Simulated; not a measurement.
# F2Cu2O4, r2SCAN: a self-consistent calculation at fixed positions

Program: an electronic-structure code (development build), plane waves with its own PAW datasets. The cell is a known structure type with other elements put in, at an estimated volume. It was generated, and needn't be a real material.

## Input

Lengths are in Å, energies in eV and positions fractional. Keys for the starting density, mixing and convergence are left out.

```yaml
crystal:
  lattice:
    - [0.0, 0.0, 4.041116]
    - [4.10182, -2.368736, 2.020558]
    - [4.10182, 2.368736, -2.020558]
  atoms:
    - { symbol: F, position: [0.0247, 0.75, 0.25] }
    - { symbol: F, position: [0.9753, 0.25, 0.75] }
    - { symbol: Cu, position: [0.5, 0.0, 0.5] }
    - { symbol: Cu, position: [0.5, 0.5, 0.0] }
    - { symbol: O, position: [0.0, 0.354, 0.354] }
    - { symbol: O, position: [0.5, 0.146, 0.146] }
    - { symbol: O, position: [0.0, 0.646, 0.646] }
    - { symbol: O, position: [0.5, 0.854, 0.854] }
kpoints:
  mp_grid: { grid: [6, 5, 5], shift: [0.5, 0.5, 0.5] }
magnetization:
  spin_polarized: false
scf:
  occupations: { method: fermi_dirac }
  lower_state_search: "off"
hamiltonian:
  pseudopotentials: { kind: paw }
  xc: r2scan
basis:
  ecutwfc: 500
```

## Result

- Free energy: -17137.5748 eV per cell, -2142.1968 eV per atom (its zero depends on the PAW datasets)
- Energy extrapolated to zero smearing: -17137.4659 eV per cell
- Valence electrons: 76
- k-points at the start of the run: 45
- Spin: not polarised

Electrons near each atom are the smooth valence density's integral over a sphere (radii in Å: F 0.96, Cu 1.40, O 0.95). The spheres may overlap, only waves up to 11 Å⁻¹ are summed, and the values aren't ionic charges.

| Atom | Electrons |
|---|---|
| F 1 | 6.52 |
| F 2 | 6.52 |
| Cu 3 | 20.24 |
| Cu 4 | 20.24 |
| O 5 | 5.56 |
| O 6 | 5.56 |
| O 7 | 5.56 |
| O 8 | 5.56 |

Long-wave Fourier components of the smooth valence density, as its integral over the cell times exp(-iG·r), in electrons:

| h k l | d, Å | Re | Im |
|---|---|---|---|
| 0 1 1 | 4.102 | -25.1 | 0.00 |
| 1 0 -1 | 3.625 | -9.85 | 0.00 |
| 1 1 0 | 3.625 | -9.85 | 0.00 |
| 1 0 0 | 3.075 | -18.2 | 0.00 |
| 1 1 -1 | 3.075 | 18.2 | 0.00 |
| 1 0 -2 | 2.460 | -35.4 | 0.00 |
| 1 1 1 | 2.460 | 35.4 | 0.00 |
| 1 2 0 | 2.460 | -35.4 | 0.00 |
| 1 -1 -1 | 2.460 | 35.4 | 0.00 |
| 0 1 -1 | 2.369 | -20.2 | 0.00 |
| 1 2 1 | 2.265 | 14.0 | 0.00 |
| 1 -1 -2 | 2.265 | 14.0 | 0.00 |
| 0 0 2 | 2.051 | 11.8 | 0.00 |
| 0 2 0 | 2.051 | 11.8 | 0.00 |

This state isn't known to be the ground state.
